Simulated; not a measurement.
# ZnSc, PBE: a self-consistent calculation at fixed positions

Program: an electronic-structure code (development build), plane waves with its own PAW datasets. The cell matches entry 1527719 of the Crystallography Open Database, at 1.025 times its volume per atom.

## Input

Lengths are in Å, energies in eV and positions fractional. Keys for the starting density, mixing and convergence are left out.

```yaml
crystal:
  lattice:
    - [3.378133, 0.0, 0.0]
    - [0.0, 3.378133, 0.0]
    - [0.0, 0.0, 3.378133]
  atoms:
    - { symbol: Zn, position: [0.5, 0.5, 0.5] }
    - { symbol: Sc, position: [0.0, 0.0, 0.0] }
kpoints:
  mp_grid: { grid: [5, 5, 5], shift: [0.5, 0.5, 0.5] }
magnetization:
  spin_polarized: false
scf:
  occupations: { method: fermi_dirac }
  lower_state_search: "off"
hamiltonian:
  pseudopotentials: { kind: paw }
  xc: pbe
basis:
  ecutwfc: 420
```

## Result

- Free energy: -5455.6250 eV per cell, -2727.8125 eV per atom (its zero depends on the PAW datasets)
- Energy extrapolated to zero smearing: -5455.5971 eV per cell
- Valence electrons: 23
- k-points at the start of the run: 10
- Spin: not polarised

Electrons near each atom are the smooth valence density's integral over a sphere (radii in Å: Zn 1.40, Sc 1.40). The spheres may overlap, only waves up to 11 Å⁻¹ are summed, and the values aren't ionic charges.

| Atom | Electrons |
|---|---|
| Zn 1 | 11.27 |
| Sc 2 | 9.48 |

Long-wave Fourier components of the smooth valence density, as its integral over the cell times exp(-iG·r), in electrons:

| h k l | d, Å | Re | Im |
|---|---|---|---|
| 0 0 1 | 3.378 | -2.11 | 0.00 |
| 0 1 0 | 3.378 | -2.11 | 0.00 |
| 1 0 0 | 3.378 | -2.11 | 0.00 |
| 0 1 1 | 2.389 | 12.3 | 0.00 |
| 0 1 -1 | 2.389 | 12.3 | 0.00 |
| 1 0 1 | 2.389 | 12.3 | 0.00 |
| 1 0 -1 | 2.389 | 12.3 | 0.00 |
| 1 1 0 | 2.389 | 12.3 | 0.00 |
| 1 -1 0 | 2.389 | 12.3 | 0.00 |
| 1 1 1 | 1.950 | -2.16 | 0.00 |
| 1 1 -1 | 1.950 | -2.16 | 0.00 |
| 1 -1 1 | 1.950 | -2.16 | 0.00 |
| 1 -1 -1 | 1.950 | -2.16 | 0.00 |
| 0 0 2 | 1.689 | 8.57 | 0.00 |

This state isn't known to be the ground state.
